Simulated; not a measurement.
# ErS, PBE0: a self-consistent calculation at fixed positions

Program: an electronic-structure code (development build), plane waves with its own PAW datasets. The cell is a known structure type with other elements put in, at an estimated volume. It was generated, and needn't be a real material.

## Input

Lengths are in Å, energies in eV and positions fractional. Keys for the starting density, mixing and convergence are left out.

```yaml
crystal:
  lattice:
    - [0.0, 2.89476, 2.89476]
    - [2.89476, 0.0, 2.89476]
    - [2.89476, 2.89476, 0.0]
  atoms:
    - { symbol: Er, position: [0.5, 0.5, 0.5] }
    - { symbol: S, position: [0.0, 0.0, 0.0] }
kpoints:
  mp_grid: { grid: [3, 3, 3], shift: [0, 0, 0] }
magnetization:
  spin_polarized: false
scf:
  occupations: { method: fermi_dirac, width: 0.0429 }
hamiltonian:
  pseudopotentials: { kind: paw }
  xc: pbe0
basis:
  ecutwfc: 420
```

## Result

The hybrid ran on the mesh above. Its free energy and density were then corrected to a 5×5×5 mesh, by adding the change that a PBE run showed between the two meshes.

- Free energy: -12989.5337 eV per cell, -6494.7668 eV per atom (its zero depends on the PAW datasets)
- Valence electrons: 28
- Spin: not polarised

Electrons near each atom are the smooth valence density's integral over a sphere (radii in Å: Er 1.40, S 1.32). The spheres may overlap, only waves up to 11 Å⁻¹ are summed, and the values aren't ionic charges.

| Atom | Electrons |
|---|---|
| Er 1 | 20.02 |
| S 2 | 5.42 |

Long-wave Fourier components of the smooth valence density, as its integral over the cell times exp(-iG·r), in electrons:

| h k l | d, Å | Re | Im |
|---|---|---|---|
| 0 1 0 | 3.343 | -12.4 | 0.00 |
| 1 0 0 | 3.343 | -12.4 | 0.00 |
| 0 0 1 | 3.343 | -12.4 | 0.00 |
| 1 1 1 | 3.343 | -12.4 | 0.00 |
| 0 1 1 | 2.895 | 16.9 | 0.00 |
| 1 0 1 | 2.895 | 16.9 | 0.00 |
| 1 1 0 | 2.895 | 16.9 | 0.00 |
| 0 1 -1 | 2.047 | 11.5 | 0.00 |
| 1 0 -1 | 2.047 | 11.5 | 0.00 |
| 1 1 2 | 2.047 | 11.5 | 0.00 |
| 1 2 1 | 2.047 | 11.5 | 0.00 |
| 1 -1 0 | 2.047 | 11.6 | 0.00 |
| 2 1 1 | 2.047 | 11.5 | 0.00 |
| 0 2 1 | 1.746 | -8.47 | 0.00 |

This state isn't known to be the ground state.
